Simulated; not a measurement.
# As2Mn2Rb2, a composed functional: a self-consistent calculation at fixed positions

Program: an electronic-structure code (development build), plane waves with its own PAW datasets. The cell is strained, with displaced atoms. It was generated, and needn't be a real material.

## Input

Lengths are in Å, energies in eV and positions fractional. Keys for the starting density, mixing and convergence are left out.

```yaml
crystal:
  lattice:
    - [4.601625, -0.050282, -0.006826]
    - [-0.050282, 4.534586, 0.047998]
    - [-0.012509, 0.087967, 8.232412]
  atoms:
    - { symbol: As, position: [0.943704, 0.488893, 0.205633] }
    - { symbol: As, position: [0.523634, 0.924778, 0.765539] }
    - { symbol: Mn, position: [0.017272, 0.013944, 0.008938] }
    - { symbol: Mn, position: [0.516223, 0.506775, 0.016243] }
    - { symbol: Rb, position: [0.046141, 0.538329, 0.638027] }
    - { symbol: Rb, position: [0.446906, 0.990753, 0.329357] }
kpoints:
  mp_grid: { grid: [4, 4, 3], shift: [0.5, 0.5, 0.0] }
magnetization:
  spin_polarized: false
scf:
  occupations: { method: fermi_dirac }
  lower_state_search: "off"
hamiltonian:
  pseudopotentials: { kind: paw }
  xc: { exchange: r2scan, correlation: pbesol }
basis:
  ecutwfc: 500
```

## Result

- Free energy: -24120.4239 eV per cell, -4020.0707 eV per atom (its zero depends on the PAW datasets)
- Energy extrapolated to zero smearing: -24120.3306 eV per cell
- Valence electrons: 78
- k-points at the start of the run: 24
- Spin: not polarised

Electrons near each atom are the smooth valence density's integral over a sphere (radii in Å: As 1.40, Mn 1.40, Rb 1.40). The spheres may overlap, only waves up to 11 Å⁻¹ are summed, and the values aren't ionic charges.

| Atom | Electrons |
|---|---|
| As 1 | 14.04 |
| As 2 | 13.91 |
| Mn 3 | 13.84 |
| Mn 4 | 13.93 |
| Rb 5 | 7.52 |
| Rb 6 | 7.51 |

Long-wave Fourier components of the smooth valence density, as its integral over the cell times exp(-iG·r), in electrons:

| h k l | d, Å | Re | Im |
|---|---|---|---|
| 0 0 1 | 8.231 | 24.7 | -2.59 |
| 1 0 0 | 4.601 | -0.60 | 2.35 |
| 0 1 0 | 4.533 | -1.19 | 6.08 |
| 0 0 2 | 4.115 | -2.35 | -8.69 |
| 1 0 -1 | 4.021 | -0.87 | 16.3 |
| 1 0 1 | 4.011 | 2.86 | -10.0 |
| 0 1 1 | 4.007 | -8.27 | 12.2 |
| 0 1 -1 | 3.936 | 5.53 | -14.6 |
| 1 -1 0 | 3.265 | -6.27 | 1.29 |
| 1 1 0 | 3.194 | -6.42 | -10.7 |
| 0 1 2 | 3.080 | -2.30 | 11.2 |
| 1 0 -2 | 3.071 | 1.75 | 9.95 |
| 1 0 2 | 3.063 | 5.06 | -17.1 |
| 1 -1 -1 | 3.053 | 32.1 | -0.56 |

This state isn't known to be the ground state.
